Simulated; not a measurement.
# Se2CrCuS, PBE0: a self-consistent calculation at fixed positions

Program: an electronic-structure code (development build), plane waves with its own PAW datasets. The cell is a crystal's, with a point defect. It was generated, and needn't be a real material.

## Input

Lengths are in Å, energies in eV and positions fractional. Keys for the starting density, mixing and convergence are left out.

```yaml
crystal:
  lattice:
    - [4.046146, -0.078123, 0.063497]
    - [-2.090729, 3.407718, 0.006041]
    - [-1.93371, 1.238855, 7.104593]
  atoms:
    - { symbol: Se, position: [0.895501, 0.931872, 0.982964] }
    - { symbol: Se, position: [0.150248, 0.871674, 0.423972] }
    - { symbol: Cr, position: [0.832011, 0.276365, 0.228464], spin: 3.0 }
    - { symbol: Cu, position: [0.263334, 0.802399, 0.791385], spin: 1.0 }
    - { symbol: S, position: [0.526308, 0.458297, 0.480418] }
kpoints:
  mp_grid: { grid: [5, 5, 3], shift: [0, 0, 0] }
magnetization:
  spin_polarized: true
scf:
  occupations: { method: fermi_dirac }
hamiltonian:
  pseudopotentials: { kind: paw }
  xc: pbe0
basis:
  ecutwfc: 420
```

## Result

- Free energy: -21842.9520 eV per cell, -4368.5904 eV per atom (its zero depends on the PAW datasets)
- Energy extrapolated to zero smearing: -21842.9491 eV per cell
- Valence electrons: 71
- k-points at the start of the run: 38
- Spin: collinear
- Total spin moment of the cell: about 4.0 μB

Electrons near each atom are the smooth valence density's integral over a sphere (radii in Å: Se 1.40, Cr 1.40, Cu 1.40, S 1.32). The spheres may overlap, only waves up to 11 Å⁻¹ are summed, and the values aren't ionic charges. The spin moments are the program's own, from other spheres that don't overlap.

| Atom | Electrons | Spin moment, μB |
|---|---|---|
| Se 1 | 15.06 | -0.10 |
| Se 2 | 15.57 | -0.02 |
| Cr 3 | 12.98 | 3.62 |
| Cu 4 | 18.25 | -0.02 |
| S 5 | 5.66 | 0.03 |

Long-wave Fourier components of the smooth valence density, as its integral over the cell times exp(-iG·r), in electrons:

| h k l | d, Å | Re | Im |
|---|---|---|---|
| 0 0 1 | 7.120 | 2.99 | -1.08 |
| 0 0 2 | 3.560 | -1.70 | 18.1 |
| 1 -1 -1 | 3.472 | 4.03 | 17.0 |
| 1 0 0 | 3.384 | 16.7 | -8.35 |
| 1 -1 0 | 3.366 | -12.1 | -10.3 |
| 0 1 0 | 3.313 | 18.8 | 17.0 |
| 0 1 1 | 3.232 | -13.0 | 4.73 |
| 1 0 -1 | 3.209 | -11.8 | 19.7 |
| 1 0 1 | 2.923 | 22.8 | 3.68 |
| 1 -1 -2 | 2.922 | 20.9 | -1.29 |
| 0 1 -1 | 2.818 | 25.1 | -3.39 |
| 1 -1 1 | 2.742 | 6.32 | 8.30 |
| 0 1 2 | 2.674 | -7.03 | 14.3 |
| 1 0 -2 | 2.614 | -7.96 | 2.08 |

This state isn't known to be the ground state. A hybrid can settle in a wrong state on a partly filled d or f shell, so these values are doubtful.
